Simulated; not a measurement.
# N4O4S6, r2SCAN: a self-consistent calculation at fixed positions

Program: an electronic-structure code (development build), plane waves with its own PAW datasets. The cell is strained, with displaced atoms. It was generated, and needn't be a real material.

## Input

Lengths are in Å, energies in eV and positions fractional. Keys for the starting density, mixing and convergence are left out.

```yaml
crystal:
  lattice:
    - [-6.820583, -0.024352, -0.050464]
    - [-0.016234, -4.669176, 0.009273]
    - [-0.935179, 2.314333, 8.260716]
  atoms:
    - { symbol: "N", position: [0.868892, 0.21243, 0.329481] }
    - { symbol: "N", position: [0.623054, 0.884044, 0.671245] }
    - { symbol: "N", position: [0.128762, 0.765275, 0.680025] }
    - { symbol: "N", position: [0.377047, 0.100226, 0.321233] }
    - { symbol: O, position: [0.822631, 0.701106, 0.13528] }
    - { symbol: O, position: [0.695891, 0.562979, 0.869273] }
    - { symbol: O, position: [0.189277, 0.312973, 0.864608] }
    - { symbol: O, position: [0.311284, 0.439995, 0.128893] }
    - { symbol: S, position: [0.750151, 0.879682, 0.004457] }
    - { symbol: S, position: [0.247283, 0.127108, 0.000847] }
    - { symbol: S, position: [0.868921, 0.882087, 0.303636] }
    - { symbol: S, position: [0.638428, 0.553517, 0.686677] }
    - { symbol: S, position: [0.131185, 0.114771, 0.688281] }
    - { symbol: S, position: [0.370775, 0.421482, 0.308155] }
kpoints:
  mp_grid: { grid: [3, 4, 2], shift: [0.0, 0.0, 0.5] }
magnetization:
  spin_polarized: false
scf:
  occupations: { method: fermi_dirac, width: 0.0117 }
  lower_state_search: "off"
hamiltonian:
  pseudopotentials: { kind: paw }
  xc: r2scan
basis:
  ecutwfc: 500
```

## Result

- Free energy: -9231.7183 eV per cell, -659.4085 eV per atom (its zero depends on the PAW datasets)
- Energy extrapolated to zero smearing: -9231.7183 eV per cell
- Valence electrons: 80
- k-points at the start of the run: 12
- Spin: not polarised

Electrons near each atom are the smooth valence density's integral over a sphere (radii in Å: N 1.02, O 0.95, S 1.32). The spheres may overlap, only waves up to 11 Å⁻¹ are summed, and the values aren't ionic charges.

| Atom | Electrons |
|---|---|
| N 1 | 4.97 |
| N 2 | 4.78 |
| N 3 | 4.73 |
| N 4 | 4.88 |
| O 5 | 5.96 |
| O 6 | 5.84 |
| O 7 | 5.82 |
| O 8 | 5.84 |
| S 9 | 5.91 |
| S 10 | 5.89 |
| S 11 | 6.96 |
| S 12 | 6.22 |
| S 13 | 6.18 |
| S 14 | 6.37 |

Long-wave Fourier components of the smooth valence density, as its integral over the cell times exp(-iG·r), in electrons:

| h k l | d, Å | Re | Im |
|---|---|---|---|
| 0 0 1 | 8.272 | 9.63 | -0.26 |
| 1 0 0 | 6.782 | 0.53 | 0.16 |
| 1 0 1 | 5.541 | 0.91 | -0.25 |
| 1 0 -1 | 4.992 | 0.14 | -0.65 |
| 0 1 0 | 4.498 | -0.84 | 0.04 |
| 0 1 -1 | 4.489 | -0.62 | 1.63 |
| 0 0 2 | 4.136 | -14.6 | -0.54 |
| 1 1 0 | 3.811 | -13.6 | 1.05 |
| 1 -1 1 | 3.783 | 13.6 | -0.57 |
| 1 0 2 | 3.710 | -0.46 | 0.28 |
| 1 1 -1 | 3.705 | -25.6 | 0.92 |
| 1 -1 0 | 3.689 | 24.2 | -0.21 |
| 0 1 1 | 3.571 | -11.7 | -1.08 |
| 0 1 -2 | 3.556 | -12.3 | -0.37 |

This state isn't known to be the ground state.
